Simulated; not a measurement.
# O6Co4Ag4, RPBE: a self-consistent calculation at fixed positions

Program: an electronic-structure code (development build), plane waves with its own PAW datasets. The cell is a known structure type with other elements put in, at an estimated volume. It was generated, and needn't be a real material.

## Input

Lengths are in Å, energies in eV and positions fractional. Keys for the starting density, mixing and convergence are left out.

```yaml
crystal:
  lattice:
    - [0.0, 5.7487572, 0.0]
    - [5.7487572, 0.0, 0.0]
    - [2.8743781, 2.8743781, -5.22162341]
  atoms:
    - { symbol: O, position: [0.3869, 0.1369, 0.7262] }
    - { symbol: O, position: [0.1369, 0.3869, 0.2262] }
    - { symbol: O, position: [0.6131, 0.8631, 0.2738] }
    - { symbol: O, position: [0.8631, 0.6131, 0.7738] }
    - { symbol: O, position: [0.625, 0.375, 0.25] }
    - { symbol: O, position: [0.375, 0.625, 0.75] }
    - { symbol: Co, position: [0.5, 0.5, 0.0] }
    - { symbol: Co, position: [0.5, 0.0, 0.5] }
    - { symbol: Co, position: [0.0, 0.5, 0.0] }
    - { symbol: Co, position: [0.5, 0.5, 0.5] }
    - { symbol: Ag, position: [0.0, 0.0, 0.0] }
    - { symbol: Ag, position: [0.0, 0.5, 0.5] }
    - { symbol: Ag, position: [0.5, 0.0, 0.0] }
    - { symbol: Ag, position: [0.0, 0.0, 0.5] }
kpoints:
  mp_grid: { grid: [4, 4, 4], shift: [0.0, 0.0, 0.0] }
magnetization:
  spin_polarized: false
scf:
  occupations: { method: fermi_dirac }
  lower_state_search: "off"
hamiltonian:
  pseudopotentials: { kind: paw }
  xc: rpbe
basis:
  ecutwfc: 420
```

## Result

- Free energy: -54323.9311 eV per cell, -3880.2808 eV per atom (its zero depends on the PAW datasets)
- Energy extrapolated to zero smearing: -54323.6610 eV per cell
- Valence electrons: 180
- k-points at the start of the run: 13
- Spin: not polarised

Electrons near each atom are the smooth valence density's integral over a sphere (radii in Å: O 0.95, Co 1.39, Ag 1.40). The spheres may overlap, only waves up to 11 Å⁻¹ are summed, and the values aren't ionic charges.

| Atom | Electrons |
|---|---|
| O 1 | 5.75 |
| O 2 | 5.75 |
| O 3 | 5.75 |
| O 4 | 5.75 |
| O 5 | 5.70 |
| O 6 | 5.70 |
| Co 7 | 17.41 |
| Co 8 | 17.41 |
| Co 9 | 17.41 |
| Co 10 | 17.41 |
| Ag 11 | 18.26 |
| Ag 12 | 18.26 |
| Ag 13 | 18.26 |
| Ag 14 | 18.26 |

Long-wave Fourier components of the smooth valence density, as its integral over the cell times exp(-iG·r), in electrons:

| h k l | d, Å | Re | Im |
|---|---|---|---|
| 0 1 1 | 5.036 | -6.47 | 0.00 |
| 1 0 1 | 5.036 | 6.47 | 0.00 |
| 0 1 0 | 5.036 | -6.47 | 0.00 |
| 1 0 0 | 5.036 | -6.47 | 0.00 |
| 1 1 0 | 3.208 | -8.86 | 0.00 |
| 1 1 2 | 3.208 | 8.86 | 0.00 |
| 1 -1 1 | 3.208 | 8.86 | 0.00 |
| 1 -1 -1 | 3.208 | -8.86 | 0.00 |
| 0 1 2 | 2.978 | 3.48 | 0.00 |
| 0 1 -1 | 2.978 | 3.48 | 0.00 |
| 1 0 2 | 2.978 | 3.48 | 0.00 |
| 1 0 -1 | 2.978 | -3.48 | 0.00 |
| 0 2 1 | 2.874 | 25.4 | 0.00 |
| 2 0 1 | 2.874 | -25.4 | 0.00 |

This state isn't known to be the ground state.
